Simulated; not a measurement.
# LiClO4Bi2, a composed functional: a self-consistent calculation at fixed positions

Program: an electronic-structure code (development build), plane waves with its own PAW datasets. The cell is a known structure type with other elements put in, then strained and with its atoms displaced. It was generated, and needn't be a real material.

## Input

Lengths are in Å, energies in eV and positions fractional. Keys for the starting density, mixing and convergence are left out.

```yaml
crystal:
  lattice:
    - [3.786268, -0.017606, -0.023152]
    - [-0.017606, 3.898721, 0.062223]
    - [-0.05344, 0.143624, 8.703495]
  atoms:
    - { symbol: Li, position: [0.983388, 0.986112, 0.984991] }
    - { symbol: Cl, position: [0.000604, 0.04161, 0.487792] }
    - { symbol: O, position: [0.489909, 0.057963, 0.849016] }
    - { symbol: O, position: [0.949838, 0.560429, 0.844474] }
    - { symbol: O, position: [0.49515, 0.069945, 0.146151] }
    - { symbol: O, position: [0.965885, 0.425551, 0.150632] }
    - { symbol: Bi, position: [0.560454, 0.467541, 0.716913] }
    - { symbol: Bi, position: [0.550638, 0.477114, 0.300217] }
kpoints:
  mp_grid: { grid: [5, 5, 2], shift: [0.5, 0.0, 0.0] }
magnetization:
  spin_polarized: false
scf:
  occupations: { method: fermi_dirac }
  lower_state_search: "off"
hamiltonian:
  pseudopotentials: { kind: paw }
  xc: { exchange: rpbe, correlation: none }
basis:
  ecutwfc: 420
```

## Result

- Free energy: -28055.8908 eV per cell, -3506.9864 eV per atom (its zero depends on the PAW datasets)
- Energy extrapolated to zero smearing: -28055.7796 eV per cell
- Valence electrons: 64
- k-points at the start of the run: 26
- Spin: not polarised

Electrons near each atom are the smooth valence density's integral over a sphere (radii in Å: Li 1.40, Cl 1.28, O 0.95, Bi 1.40). The spheres may overlap, only waves up to 11 Å⁻¹ are summed, and the values aren't ionic charges.

| Atom | Electrons |
|---|---|
| Li 1 | 2.77 |
| Cl 2 | 6.26 |
| O 3 | 5.62 |
| O 4 | 5.68 |
| O 5 | 5.47 |
| O 6 | 5.51 |
| Bi 7 | 13.21 |
| Bi 8 | 12.78 |

Long-wave Fourier components of the smooth valence density, as its integral over the cell times exp(-iG·r), in electrons:

| h k l | d, Å | Re | Im |
|---|---|---|---|
| 0 0 1 | 8.700 | 2.95 | 0.40 |
| 0 0 2 | 4.350 | -17.5 | 3.01 |
| 0 1 0 | 3.897 | -12.6 | -8.72 |
| 1 0 0 | 3.786 | -11.7 | 8.83 |
| 0 1 1 | 3.600 | -0.24 | -0.81 |
| 0 1 -1 | 3.514 | 5.91 | -0.19 |
| 1 0 -1 | 3.487 | 2.73 | 0.18 |
| 1 0 1 | 3.456 | 1.00 | -0.44 |
| 0 1 2 | 2.950 | 14.9 | 2.00 |
| 0 0 3 | 2.900 | -7.47 | -2.67 |
| 1 0 -2 | 2.873 | 17.2 | -4.26 |
| 0 1 -2 | 2.857 | 21.3 | 2.97 |
| 1 0 2 | 2.839 | 15.9 | -5.34 |
| 1 -1 0 | 2.728 | 2.30 | -11.4 |

This state isn't known to be the ground state.
